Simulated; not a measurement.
# F6MoNa, PBEsol: a self-consistent calculation at fixed positions

Program: an electronic-structure code (development build), plane waves with its own PAW datasets. The cell is a slab in vacuum. It was generated, and needn't be a real material.

## Input

Lengths are in Å, energies in eV and positions fractional. Keys for the starting density, mixing and convergence are left out.

```yaml
crystal:
  lattice:
    - [5.822714, 0.0, 0.0]
    - [-2.914341, -5.035832, 0.0]
    - [0.0, 0.0, 14.742385]
  atoms:
    - { symbol: F, position: [0.975699, 0.030161, 0.187243] }
    - { symbol: F, position: [0.237856, 0.180211, 0.052068] }
    - { symbol: F, position: [0.270687, 0.745801, 0.035948] }
    - { symbol: F, position: [0.974153, 0.593269, 0.18204] }
    - { symbol: F, position: [0.418922, 0.019767, 0.183827] }
    - { symbol: F, position: [0.845901, 0.750201, 0.051125] }
    - { symbol: Mo, position: [0.121755, 0.873797, 0.118133] }
    - { symbol: Na, position: [0.783098, 0.218072, 0.273774] }
kpoints:
  mp_grid: { grid: [4, 4, 1], shift: [0.0, 0.0, 0.0] }
magnetization:
  spin_polarized: true
scf:
  occupations: { method: fermi_dirac }
hamiltonian:
  pseudopotentials: { kind: paw }
  xc: pbesol
basis:
  ecutwfc: 420
```

## Result

- Free energy: -11177.1065 eV per cell, -1397.1383 eV per atom (its zero depends on the PAW datasets)
- Energy extrapolated to zero smearing: -11177.0157 eV per cell
- Valence electrons: 65
- k-points at the start of the run: 10
- Spin: collinear
- Total spin moment of the cell: about 0.9 μB

Electrons near each atom are the smooth valence density's integral over a sphere (radii in Å: F 0.96, Mo 1.40, Na 1.40). The spheres may overlap, only waves up to 11 Å⁻¹ are summed, and the values aren't ionic charges. The spin moments are the program's own, from other spheres that don't overlap.

| Atom | Electrons | Spin moment, μB |
|---|---|---|
| F 1 | 6.79 | 0.02 |
| F 2 | 6.73 | 0.02 |
| F 3 | 6.71 | 0.04 |
| F 4 | 6.89 | 0.02 |
| F 5 | 6.82 | 0.02 |
| F 6 | 6.83 | 0.03 |
| Mo 7 | 15.41 | 0.33 |
| Na 8 | 8.21 | 0.00 |

Long-wave Fourier components of the smooth valence density, as the integral over the cell of the density times exp(-iG·r), in electrons:

| h k l | d, Å | Re | Im |
|---|---|---|---|
| 0 0 1 | 14.742 | 37.2 | -42.7 |
| 0 0 2 | 7.371 | -3.61 | -35.9 |
| 1 -1 0 | 5.042 | -5.69 | -18.5 |
| 1 0 0 | 5.040 | 19.7 | -8.61 |
| 0 1 0 | 5.036 | 19.0 | 8.64 |
| 0 0 3 | 4.914 | -9.16 | -9.63 |
| 1 -1 1 | 4.771 | -7.17 | -7.14 |
| 1 -1 -1 | 4.771 | 15.0 | -23.1 |
| 1 0 1 | 4.769 | 10.7 | -28.3 |
| 1 0 -1 | 4.769 | 11.5 | 0.11 |
| 0 1 1 | 4.766 | 10.9 | -0.15 |
| 0 1 -1 | 4.766 | 9.73 | 28.1 |
| 1 -1 2 | 4.162 | -5.95 | -6.54 |
| 1 -1 -2 | 4.162 | 29.6 | -0.45 |

This state isn't known to be the ground state.
